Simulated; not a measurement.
# O8Fe4Mn2, RPBE: a self-consistent calculation at fixed positions

Program: an electronic-structure code (development build), plane waves with its own PAW datasets. The cell is a slab in vacuum. It was generated, and needn't be a real material.

## Input

Lengths are in Å, energies in eV and positions fractional. Keys for the starting density, mixing and convergence are left out.

```yaml
crystal:
  lattice:
    - [5.862437, 0.0, 0.0]
    - [2.930612, 5.074808, 0.0]
    - [0.0, 0.0, 21.54816474]
  atoms:
    - { symbol: O, position: [0.065754, 0.111894, 0.50928426] }
    - { symbol: O, position: [0.159608, 0.57796, 0.49067596] }
    - { symbol: O, position: [0.960804, 0.900112, 0.59370912] }
    - { symbol: O, position: [0.615017, 0.10603, 0.48858246] }
    - { symbol: O, position: [0.344921, 0.996625, 0.60553485] }
    - { symbol: O, position: [0.405086, 0.437853, 0.577807] }
    - { symbol: O, position: [0.958323, 0.397996, 0.58353526] }
    - { symbol: O, position: [0.527101, 0.570242, 0.49230715] }
    - { symbol: Fe, position: [0.464485, 0.418056, 0.43014844] }
    - { symbol: Fe, position: [0.787008, 0.229933, 0.53419533] }
    - { symbol: Fe, position: [0.238734, 0.306289, 0.54822197] }
    - { symbol: Fe, position: [0.258918, 0.794673, 0.53448655] }
    - { symbol: Mn, position: [0.077119, 0.124166, 0.39446515] }
    - { symbol: Mn, position: [0.769737, 0.750415, 0.4608753] }
kpoints:
  mp_grid: { grid: [4, 4, 1], shift: [0.0, 0.0, 0.0] }
magnetization:
  spin_polarized: false
scf:
  occupations: { method: fermi_dirac, width: 0.1083 }
  lower_state_search: "off"
hamiltonian:
  pseudopotentials: { kind: paw }
  xc: rpbe
efield:
  axis: 3
  dipole_correction: true
  amplitude: 0.073
basis:
  ecutwfc: 420
```

## Result

- Free energy: -30277.0440 eV per cell, -2162.6460 eV per atom (its zero depends on the PAW datasets)
- Energy extrapolated to zero smearing: -30276.3383 eV per cell
- Valence electrons: 142
- k-points at the start of the run: 10
- Spin: not polarised

Electrons near each atom are the smooth valence density's integral over a sphere (radii in Å: O 0.95, Fe 1.40, Mn 1.40). The spheres may overlap, only waves up to 11 Å⁻¹ are summed, and the values aren't ionic charges.

| Atom | Electrons |
|---|---|
| O 1 | 6.06 |
| O 2 | 5.71 |
| O 3 | 5.37 |
| O 4 | 5.69 |
| O 5 | 5.35 |
| O 6 | 5.69 |
| O 7 | 5.60 |
| O 8 | 5.82 |
| Fe 9 | 15.99 |
| Fe 10 | 17.74 |
| Fe 11 | 17.79 |
| Fe 12 | 17.41 |
| Mn 13 | 13.72 |
| Mn 14 | 14.22 |

Long-wave Fourier components of the smooth valence density, as the integral over the cell of the density times exp(-iG·r), in electrons:

| h k l | d, Å | Re | Im |
|---|---|---|---|
| 0 0 1 | 21.548 | -130 | 4.20 |
| 0 0 2 | 10.774 | 99.8 | -8.71 |
| 0 0 3 | 7.183 | -60.4 | 13.3 |
| 0 0 4 | 5.387 | 23.9 | -17.0 |
| 1 0 0 | 5.077 | 4.24 | -17.3 |
| 1 1 0 | 5.076 | 20.5 | -0.76 |
| 0 1 0 | 5.075 | -2.95 | -20.3 |
| 1 0 1 | 4.941 | 2.72 | 16.0 |
| 1 0 -1 | 4.941 | -7.83 | 13.2 |
| 1 1 1 | 4.941 | -20.8 | -3.16 |
| 1 1 -1 | 4.941 | -17.4 | 0.87 |
| 0 1 1 | 4.940 | 3.88 | 18.4 |
| 0 1 -1 | 4.940 | 4.79 | 16.2 |
| 1 0 2 | 4.592 | -12.0 | -11.6 |

This state isn't known to be the ground state. Spin polarisation was switched off, and a magnetic state may lie much lower.
